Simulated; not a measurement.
# S4Na2Nb2, PBEsol with spin-orbit coupling: a self-consistent calculation at fixed positions

Program: an electronic-structure code (development build), plane waves with its own PAW datasets. The cell is a known structure type with other elements put in, at an estimated volume. It was generated, and needn't be a real material.

## Input

Lengths are in Å, energies in eV and positions fractional. Keys for the starting density, mixing and convergence are left out.

```yaml
crystal:
  lattice:
    - [1.75498, 3.039714, 0.0]
    - [-1.75498, 3.039714, 0.0]
    - [0.0, 0.0, 13.593062]
  atoms:
    - { symbol: S, position: [0.3333, 0.3334, 0.128] }
    - { symbol: S, position: [0.6666, 0.6667, 0.628] }
    - { symbol: S, position: [0.3333, 0.3334, 0.372] }
    - { symbol: S, position: [0.6667, 0.6667, 0.872] }
    - { symbol: Na, position: [0.0, 0.0, 0.0] }
    - { symbol: Na, position: [0.0, 0.0, 0.5] }
    - { symbol: Nb, position: [0.0, 0.0, 0.25], spin: 1, spin_axis: [0.0, 0.0, 1.0] }
    - { symbol: Nb, position: [0.0, 0.0, 0.75], spin: 1, spin_axis: [0.0, 0.0, 1.0] }
kpoints:
  mp_grid: { grid: [6, 6, 2], shift: [0.0, 0.0, 0.5] }
magnetization:
  noncollinear: true
  spin_orbit: true
scf:
  occupations: { method: fermi_dirac }
hamiltonian:
  pseudopotentials: { kind: paw_fr }
  xc: pbesol
basis:
  ecutwfc: 420
```

## Result

- Free energy: -15493.6715 eV per cell, -1936.7089 eV per atom (its zero depends on the PAW datasets)
- Energy extrapolated to zero smearing: -15493.6698 eV per cell
- Valence electrons: 68
- k-points at the start of the run: 42
- Spin: spinor wavefunctions, with every site's spin moment under 0.01 μB

Electrons near each atom are the smooth valence density's integral over a sphere (radii in Å: S 1.32, Na 1.40, Nb 1.40). The spheres may overlap, only waves up to 11 Å⁻¹ are summed, and the values aren't ionic charges.

| Atom | Electrons |
|---|---|
| S 1 | 5.39 |
| S 2 | 5.39 |
| S 3 | 5.39 |
| S 4 | 5.39 |
| Na 5 | 8.51 |
| Na 6 | 8.51 |
| Nb 7 | 11.15 |
| Nb 8 | 11.15 |

Long-wave Fourier components of the smooth valence density, as its integral over the cell times exp(-iG·r), in electrons:

| h k l | d, Å | Re | Im |
|---|---|---|---|
| 0 0 2 | 6.796 | -6.64 | 0.00 |
| 0 0 4 | 3.398 | 16.4 | 0.00 |
| 0 1 0 | 3.040 | 21.7 | 0.00 |
| 1 0 0 | 3.040 | 21.7 | 0.00 |
| 1 1 0 | 3.040 | 21.7 | 0.00 |
| 0 1 1 | 2.966 | -6.36 | 0.00 |
| 0 1 -1 | 2.966 | 6.36 | 0.00 |
| 1 0 1 | 2.966 | -6.36 | 0.00 |
| 1 0 -1 | 2.966 | 6.37 | 0.00 |
| 1 1 1 | 2.966 | 6.36 | 0.00 |
| 1 1 -1 | 2.966 | -6.37 | 0.00 |
| 0 1 2 | 2.775 | 0.84 | 0.00 |
| 0 1 -2 | 2.775 | 0.84 | 0.00 |
| 1 0 2 | 2.775 | 0.84 | 0.00 |

This state isn't known to be the ground state.
